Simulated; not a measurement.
# Sr4Zn2N4, r2SCAN: a self-consistent calculation at fixed positions

Program: an electronic-structure code (development build), plane waves with its own PAW datasets. The cell is strained, with displaced atoms. It was generated, and needn't be a real material.

## Input

Lengths are in Å, energies in eV and positions fractional. Keys for the starting density, mixing and convergence are left out.

```yaml
crystal:
  lattice:
    - [0.033064, 7.984647, -0.131015]
    - [3.952318, 0.016532, -0.08243]
    - [2.122653, 2.114277, -6.727651]
  atoms:
    - { symbol: Sr, position: [0.170402, 0.319676, 0.331142] }
    - { symbol: Sr, position: [0.675248, 0.348953, 0.307802] }
    - { symbol: Sr, position: [0.335859, 0.675404, 0.679935] }
    - { symbol: Sr, position: [0.828236, 0.676616, 0.662963] }
    - { symbol: Zn, position: [0.997287, 5.3e-05, 0.00761] }
    - { symbol: Zn, position: [0.508919, 0.021048, 0.985656] }
    - { symbol: "N", position: [0.069824, 0.111809, 0.712385] }
    - { symbol: "N", position: [0.577097, 0.163387, 0.711763] }
    - { symbol: "N", position: [0.43018, 0.868371, 0.276361] }
    - { symbol: "N", position: [0.92796, 0.833284, 0.285203] }
kpoints:
  mp_grid: { grid: [3, 5, 3], shift: [0.5, 0.0, 0.5] }
magnetization:
  spin_polarized: false
scf:
  occupations: { method: fermi_dirac }
  lower_state_search: "off"
hamiltonian:
  pseudopotentials: { kind: paw }
  xc: r2scan
basis:
  ecutwfc: 500
```

## Result

- Free energy: -22417.5509 eV per cell, -2241.7551 eV per atom (its zero depends on the PAW datasets)
- Energy extrapolated to zero smearing: -22417.5505 eV per cell
- Valence electrons: 84
- k-points at the start of the run: 23
- Spin: not polarised

Electrons near each atom are the smooth valence density's integral over a sphere (radii in Å: Sr 1.40, Zn 1.40, N 1.02). The spheres may overlap, only waves up to 11 Å⁻¹ are summed, and the values aren't ionic charges.

| Atom | Electrons |
|---|---|
| Sr 1 | 8.06 |
| Sr 2 | 8.03 |
| Sr 3 | 8.02 |
| Sr 4 | 8.07 |
| Zn 5 | 11.69 |
| Zn 6 | 11.81 |
| N 7 | 4.67 |
| N 8 | 4.77 |
| N 9 | 4.68 |
| N 10 | 4.76 |

Long-wave Fourier components of the smooth valence density, as the integral over the cell of the density times exp(-iG·r), in electrons:

| h k l | d, Å | Re | Im |
|---|---|---|---|
| 1 0 0 | 7.576 | -0.03 | 1.40 |
| 0 0 1 | 6.647 | 2.95 | -0.02 |
| 1 0 1 | 6.029 | -0.49 | -0.97 |
| 1 0 -1 | 4.360 | -1.24 | 2.22 |
| 2 0 1 | 3.857 | 17.6 | -0.20 |
| 0 1 1 | 3.830 | 15.9 | -0.23 |
| 2 0 0 | 3.788 | 16.4 | -0.51 |
| 0 1 0 | 3.744 | 17.8 | -0.41 |
| 1 1 1 | 3.543 | 0.04 | 3.09 |
| 1 -1 0 | 3.489 | 1.05 | -2.56 |
| 1 0 2 | 3.474 | 2.61 | -1.48 |
| 0 0 2 | 3.323 | -9.35 | -0.66 |
| 1 -1 -1 | 3.305 | -0.55 | 0.68 |
| 1 1 0 | 3.238 | 0.55 | 1.02 |

This state isn't known to be the ground state.
